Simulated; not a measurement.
# Si2Se2Zr2, PBE with spin-orbit coupling: a self-consistent calculation at fixed positions

Program: an electronic-structure code (development build), plane waves with its own PAW datasets. The cell matches entry 9008350 of the Crystallography Open Database, at 1.028 times its volume per atom.

## Input

Lengths are in Å, energies in eV and positions fractional. Keys for the starting density, mixing and convergence are left out.

```yaml
crystal:
  lattice:
    - [3.657452, 0.0, 0.0]
    - [0.0, 3.657452, 0.0]
    - [0.0, 0.0, 8.437168]
  atoms:
    - { symbol: Si, position: [0.0, 0.0, 0.0] }
    - { symbol: Si, position: [0.5, 0.5, 0.0] }
    - { symbol: Se, position: [0.5, 0.0, 0.6219] }
    - { symbol: Se, position: [0.0, 0.5, 0.3781] }
    - { symbol: Zr, position: [0.5, 0.0, 0.2574] }
    - { symbol: Zr, position: [0.0, 0.5, 0.7426] }
kpoints:
  mp_grid: { grid: [5, 5, 2], shift: [0.5, 0.5, 0.0] }
magnetization:
  noncollinear: true
  spin_orbit: true
scf:
  occupations: { method: fermi_dirac, width: 0.1466 }
hamiltonian:
  pseudopotentials: { kind: paw_fr }
  xc: pbe
basis:
  ecutwfc: 420
```

## Result

- Free energy: -20586.0567 eV per cell, -3431.0095 eV per atom (its zero depends on the PAW datasets)
- Energy extrapolated to zero smearing: -20586.0036 eV per cell
- Valence electrons: 64
- k-points at the start of the run: 12
- Spin: spinor wavefunctions, with every site's spin moment under 0.01 μB

Electrons near each atom are the smooth valence density's integral over a sphere (radii in Å: Si 1.40, Se 1.40, Zr 1.40). The spheres may overlap, only waves up to 11 Å⁻¹ are summed, and the values aren't ionic charges.

| Atom | Electrons |
|---|---|
| Si 1 | 3.47 |
| Si 2 | 3.47 |
| Se 3 | 15.16 |
| Se 4 | 15.16 |
| Zr 5 | 10.05 |
| Zr 6 | 10.05 |

Long-wave Fourier components of the smooth valence density, as its integral over the cell times exp(-iG·r), in electrons:

| h k l | d, Å | Re | Im |
|---|---|---|---|
| 0 0 1 | 8.437 | -15.9 | 0.00 |
| 0 0 2 | 4.219 | -10.9 | 0.00 |
| 0 1 1 | 3.356 | 0.00 | 2.87 |
| 0 1 -1 | 3.356 | 0.00 | -2.87 |
| 1 0 1 | 3.356 | 0.00 | -2.87 |
| 1 0 -1 | 3.356 | 0.00 | 2.87 |
| 0 0 3 | 2.812 | 16.9 | 0.00 |
| 0 1 2 | 2.764 | 0.00 | -19.7 |
| 0 1 -2 | 2.764 | 0.00 | 19.7 |
| 1 0 2 | 2.764 | 0.00 | 19.7 |
| 1 0 -2 | 2.764 | 0.00 | -19.7 |
| 1 1 0 | 2.586 | -28.0 | 0.00 |
| 1 -1 0 | 2.586 | -28.0 | 0.00 |
| 1 1 1 | 2.473 | 15.1 | 0.00 |

This state isn't known to be the ground state.
